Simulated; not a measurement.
# YRh3B, a composed functional: a self-consistent calculation at fixed positions

Program: an electronic-structure code (development build), plane waves with its own PAW datasets. The cell matches entry 1511319 of the Crystallography Open Database, at 0.987 times its volume per atom.

## Input

Lengths are in Å, energies in eV and positions fractional. Keys for the starting density, mixing and convergence are left out.

```yaml
crystal:
  lattice:
    - [4.145363, 0.0, 0.0]
    - [0.0, 4.145363, 0.0]
    - [0.0, 0.0, 4.145363]
  atoms:
    - { symbol: "Y", position: [0.0, 0.0, 0.0] }
    - { symbol: Rh, position: [0.0, 0.5, 0.5] }
    - { symbol: Rh, position: [0.5, 0.0, 0.5] }
    - { symbol: Rh, position: [0.5, 0.5, 0.0] }
    - { symbol: B, position: [0.5, 0.5, 0.5] }
kpoints:
  mp_grid: { grid: [4, 4, 4], shift: [0.0, 0.0, 0.0] }
magnetization:
  spin_polarized: false
scf:
  occupations: { method: fermi_dirac, width: 0.0257 }
  lower_state_search: "off"
hamiltonian:
  pseudopotentials: { kind: paw }
  xc: { exchange: { b88: 0.63, rpbe: 0.37 }, correlation: lda }
basis:
  ecutwfc: 420
```

## Result

- Free energy: -23467.8489 eV per cell, -4693.5698 eV per atom (its zero depends on the PAW datasets)
- Energy extrapolated to zero smearing: -23467.8460 eV per cell
- Valence electrons: 65
- k-points at the start of the run: 10
- Spin: not polarised

Electrons near each atom are the smooth valence density's integral over a sphere (radii in Å: Y 1.40, Rh 1.40, B 1.15). The spheres may overlap, only waves up to 11 Å⁻¹ are summed, and the values aren't ionic charges.

| Atom | Electrons |
|---|---|
| Y 1 | 9.05 |
| Rh 2 | 16.59 |
| Rh 3 | 16.59 |
| Rh 4 | 16.59 |
| B 5 | 3.54 |

Long-wave Fourier components of the smooth valence density, as its integral over the cell times exp(-iG·r), in electrons:

| h k l | d, Å | Re | Im |
|---|---|---|---|
| 0 0 1 | 4.145 | -8.06 | 0.00 |
| 0 1 0 | 4.145 | -8.06 | 0.00 |
| 1 0 0 | 4.145 | -8.06 | 0.00 |
| 0 1 1 | 2.931 | -4.11 | 0.00 |
| 0 1 -1 | 2.931 | -4.11 | 0.00 |
| 1 0 1 | 2.931 | -4.11 | 0.00 |
| 1 0 -1 | 2.931 | -4.11 | 0.00 |
| 1 1 0 | 2.931 | -4.11 | 0.00 |
| 1 -1 0 | 2.931 | -4.11 | 0.00 |
| 1 1 1 | 2.393 | 28.6 | 0.00 |
| 1 1 -1 | 2.393 | 28.6 | 0.00 |
| 1 -1 1 | 2.393 | 28.6 | 0.00 |
| 1 -1 -1 | 2.393 | 28.6 | 0.00 |
| 0 0 2 | 2.073 | 24.8 | 0.00 |

This state isn't known to be the ground state.
